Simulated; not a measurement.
# F2Se4Hg, revPBE: a self-consistent calculation at fixed positions

Program: an electronic-structure code (development build), plane waves with its own PAW datasets. The cell is a known structure type with other elements put in, then strained and with its atoms displaced. It was generated, and needn't be a real material.

## Input

Lengths are in Å, energies in eV and positions fractional. Keys for the starting density, mixing and convergence are left out.

```yaml
crystal:
  lattice:
    - [-0.010528, 5.542151, 0.066041]
    - [5.580549, -0.010528, -0.0195]
    - [2.803402, 2.703526, -5.172689]
  atoms:
    - { symbol: F, position: [0.684781, 0.236043, 0.524964] }
    - { symbol: Se, position: [0.365234, 0.348604, 0.765624] }
    - { symbol: Se, position: [0.612698, 0.146365, 0.259849] }
    - { symbol: Se, position: [0.888494, 0.89763, 0.722433] }
    - { symbol: Se, position: [0.063924, 0.680133, 0.245769] }
    - { symbol: F, position: [0.552227, 0.486265, 0.982533] }
    - { symbol: Hg, position: [0.007717, 0.029605, 0.97333] }
kpoints:
  mp_grid: { grid: [4, 4, 4], shift: [0.0, 0.0, 0.5] }
magnetization:
  spin_polarized: false
scf:
  occupations: { method: fermi_dirac }
  lower_state_search: "off"
hamiltonian:
  pseudopotentials: { kind: paw }
  xc: revpbe
basis:
  ecutwfc: 420
```

## Result

- Free energy: -37325.6674 eV per cell, -5332.2382 eV per atom (its zero depends on the PAW datasets)
- Energy extrapolated to zero smearing: -37325.5358 eV per cell
- Valence electrons: 98
- k-points at the start of the run: 32
- Spin: not polarised

Electrons near each atom are the smooth valence density's integral over a sphere (radii in Å: F 0.96, Se 1.40, Hg 1.40). The spheres may overlap, only waves up to 11 Å⁻¹ are summed, and the values aren't ionic charges.

| Atom | Electrons |
|---|---|
| F 1 | 6.61 |
| Se 2 | 15.16 |
| Se 3 | 14.76 |
| Se 4 | 14.82 |
| Se 5 | 15.24 |
| F 6 | 6.59 |
| Hg 7 | 19.47 |

Long-wave Fourier components of the smooth valence density, as its integral over the cell times exp(-iG·r), in electrons:

| h k l | d, Å | Re | Im |
|---|---|---|---|
| 0 0 1 | 5.195 | 15.1 | 4.21 |
| 1 0 0 | 4.938 | 11.6 | 9.04 |
| 0 1 1 | 4.931 | 11.9 | 3.73 |
| 0 1 0 | 4.902 | 15.7 | -11.1 |
| 1 0 1 | 4.841 | 14.7 | -6.88 |
| 1 -1 0 | 3.939 | 17.9 | -13.8 |
| 1 1 1 | 3.925 | 15.1 | -5.37 |
| 1 -1 -1 | 3.172 | 31.5 | -42.1 |
| 1 1 0 | 3.150 | 23.0 | 42.1 |
| 1 1 2 | 3.114 | 24.3 | -41.8 |
| 1 -1 1 | 3.106 | 13.2 | 43.6 |
| 1 0 -1 | 2.969 | 4.71 | -6.47 |
| 0 1 2 | 2.952 | 7.44 | -6.63 |
| 0 1 -1 | 2.933 | -1.39 | -0.59 |

This state isn't known to be the ground state.
